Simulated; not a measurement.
# Ti2Cl8Tl4, PBE: a self-consistent calculation at fixed positions

Program: an electronic-structure code (development build), plane waves with its own PAW datasets. The cell is a known structure type with other elements put in, at an estimated volume. It was generated, and needn't be a real material.

## Input

Lengths are in Å, energies in eV and positions fractional. Keys for the starting density, mixing and convergence are left out.

```yaml
crystal:
  lattice:
    - [7.18890875, 0.0, 0.0]
    - [0.0, 14.3778175, 0.0]
    - [0.0, 0.0, 4.29748859]
  atoms:
    - { symbol: Ti, position: [0.0, 0.0, 0.0] }
    - { symbol: Ti, position: [0.0, 0.5, 0.0] }
    - { symbol: Cl, position: [0.2278, 0.1139, 0.0] }
    - { symbol: Cl, position: [0.2278, 0.6139, 0.0] }
    - { symbol: Cl, position: [0.7722, 0.1139, 0.0] }
    - { symbol: Cl, position: [0.7722, 0.6139, 0.0] }
    - { symbol: Cl, position: [0.7722, 0.3861, 0.0] }
    - { symbol: Cl, position: [0.7722, 0.8861, 0.0] }
    - { symbol: Cl, position: [0.2278, 0.3861, 0.0] }
    - { symbol: Cl, position: [0.2278, 0.8861, 0.0] }
    - { symbol: Tl, position: [0.0, 0.25, 0.5] }
    - { symbol: Tl, position: [0.0, 0.75, 0.5] }
    - { symbol: Tl, position: [0.5, 0.0, 0.5] }
    - { symbol: Tl, position: [0.5, 0.5, 0.5] }
kpoints:
  mp_grid: { grid: [3, 2, 4], shift: [0.0, 0.5, 0.0] }
magnetization:
  spin_polarized: true
  magnetic_field: -2.14
scf:
  occupations: { method: fermi_dirac }
hamiltonian:
  pseudopotentials: { kind: paw }
  xc: pbe
basis:
  ecutwfc: 420
```

## Result

- Free energy: -59426.9884 eV per cell, -4244.7849 eV per atom (its zero depends on the PAW datasets)
- Energy extrapolated to zero smearing: -59426.8168 eV per cell
- Valence electrons: 132
- k-points at the start of the run: 6
- Spin: collinear
- Total spin moment of the cell: about -3.0 μB

Electrons near each atom are the smooth valence density's integral over a sphere (radii in Å: Ti 1.40, Cl 1.28, Tl 1.40). The spheres may overlap, only waves up to 11 Å⁻¹ are summed, and the values aren't ionic charges. The spin moments are the program's own, from other spheres that don't overlap.

| Atom | Electrons | Spin moment, μB |
|---|---|---|
| Ti 1 | 11.04 | -0.96 |
| Ti 2 | 11.04 | -0.96 |
| Cl 3 | 6.25 | 0.00 |
| Cl 4 | 6.25 | 0.00 |
| Cl 5 | 6.25 | 0.00 |
| Cl 6 | 6.25 | 0.00 |
| Cl 7 | 6.25 | 0.00 |
| Cl 8 | 6.25 | 0.00 |
| Cl 9 | 6.25 | 0.00 |
| Cl 10 | 6.25 | 0.00 |
| Tl 11 | 11.11 | -0.01 |
| Tl 12 | 11.11 | -0.01 |
| Tl 13 | 11.11 | -0.01 |
| Tl 14 | 11.11 | -0.01 |

Long-wave Fourier components of the smooth valence density, as its integral over the cell times exp(-iG·r), in electrons:

| h k l | d, Å | Re | Im |
|---|---|---|---|
| 0 2 0 | 7.189 | 28.4 | 0.00 |
| 1 0 0 | 7.189 | 28.4 | 0.00 |
| 1 2 0 | 5.083 | -19.9 | 0.00 |
| 1 -2 0 | 5.083 | -19.9 | 0.00 |
| 0 0 1 | 4.298 | 21.8 | 0.00 |
| 0 2 1 | 3.689 | 21.6 | 0.00 |
| 0 2 -1 | 3.689 | 21.6 | 0.00 |
| 1 0 1 | 3.689 | 21.6 | 0.00 |
| 1 0 -1 | 3.689 | 21.6 | 0.00 |
| 0 4 0 | 3.595 | 15.4 | 0.00 |
| 2 0 0 | 3.595 | 15.5 | 0.00 |
| 1 2 1 | 3.282 | 46.3 | 0.00 |
| 1 2 -1 | 3.282 | 46.3 | 0.00 |
| 1 -2 1 | 3.282 | 46.3 | 0.00 |

This state isn't known to be the ground state.
